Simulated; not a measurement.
# InNSc3Sr2Sn2H2Ga2, a composed functional: a self-consistent calculation at fixed positions

Program: an electronic-structure code (development build), plane waves with its own PAW datasets. The cell is a stack of two films. It was generated, and needn't be a real material.

## Input

Lengths are in Å, energies in eV and positions fractional. Keys for the starting density, mixing and convergence are left out.

```yaml
crystal:
  lattice:
    - [4.854793, -0.014415, 0.012766]
    - [-0.013356, 4.246317, -0.043986]
    - [0.034886, -0.129736, 13.167023]
  atoms:
    - { symbol: In, position: [0.323951, 0.964592, 0.08257] }
    - { symbol: "N", position: [0.850827, 0.468115, 0.237407] }
    - { symbol: Sc, position: [0.871309, 0.963819, 0.22846] }
    - { symbol: Sc, position: [0.852304, 0.485509, 0.078983] }
    - { symbol: Sc, position: [0.348556, 0.456638, 0.237536] }
    - { symbol: Sr, position: [0.113422, 0.420272, 0.402804] }
    - { symbol: Sr, position: [0.168791, 0.91251, 0.714238] }
    - { symbol: Sn, position: [0.57885, 0.404837, 0.61292] }
    - { symbol: Sn, position: [0.591197, 0.952316, 0.924361] }
    - { symbol: H, position: [0.060866, 0.953092, 0.50409] }
    - { symbol: H, position: [0.061893, 0.425804, 0.825159] }
    - { symbol: Ga, position: [0.768237, 0.958232, 0.513127] }
    - { symbol: Ga, position: [0.735704, 0.406542, 0.824812] }
kpoints:
  mp_grid: { grid: [4, 4, 2], shift: [0.5, 0.5, 0.5] }
magnetization:
  spin_polarized: false
scf:
  occupations: { method: fermi_dirac }
  lower_state_search: "off"
hamiltonian:
  pseudopotentials: { kind: paw }
  xc: { exchange: rpbe, correlation: pbe }
basis:
  ecutwfc: 420
```

## Result

- Free energy: -39190.3730 eV per cell, -3014.6441 eV per atom (its zero depends on the PAW datasets)
- Energy extrapolated to zero smearing: -39190.2860 eV per cell
- Valence electrons: 127
- k-points at the start of the run: 16
- Spin: not polarised

Electrons near each atom are the smooth valence density's integral over a sphere (radii in Å: In 1.40, N 1.02, Sc 1.40, Sr 1.40, Sn 1.40, H 0.66, Ga 1.40). The spheres may overlap, only waves up to 11 Å⁻¹ are summed, and the values aren't ionic charges.

| Atom | Electrons |
|---|---|
| In 1 | 11.78 |
| N 2 | 4.92 |
| Sc 3 | 9.85 |
| Sc 4 | 9.66 |
| Sc 5 | 9.71 |
| Sr 6 | 8.24 |
| Sr 7 | 8.04 |
| Sn 8 | 12.38 |
| Sn 9 | 12.54 |
| H 10 | 0.77 |
| H 11 | 0.69 |
| Ga 12 | 12.41 |
| Ga 13 | 12.29 |

Long-wave Fourier components of the smooth valence density, as its integral over the cell times exp(-iG·r), in electrons:

| h k l | d, Å | Re | Im |
|---|---|---|---|
| 0 0 1 | 13.165 | 7.33 | -5.18 |
| 0 0 2 | 6.582 | -2.69 | -12.3 |
| 1 0 0 | 4.855 | -4.39 | 22.2 |
| 1 0 1 | 4.562 | -18.6 | -14.7 |
| 1 0 -1 | 4.547 | 4.92 | 12.8 |
| 0 0 3 | 4.388 | -15.2 | 10.6 |
| 0 1 0 | 4.246 | 0.13 | -5.57 |
| 0 1 -1 | 4.065 | 2.11 | 1.53 |
| 0 1 1 | 4.017 | 6.70 | 6.77 |
| 1 0 2 | 3.917 | -13.7 | 11.1 |
| 1 0 -2 | 3.897 | -2.30 | 4.81 |
| 0 1 -2 | 3.601 | 15.4 | 7.17 |
| 0 1 2 | 3.535 | 20.4 | 3.38 |
| 0 0 4 | 3.291 | 3.57 | -6.51 |

This state isn't known to be the ground state.
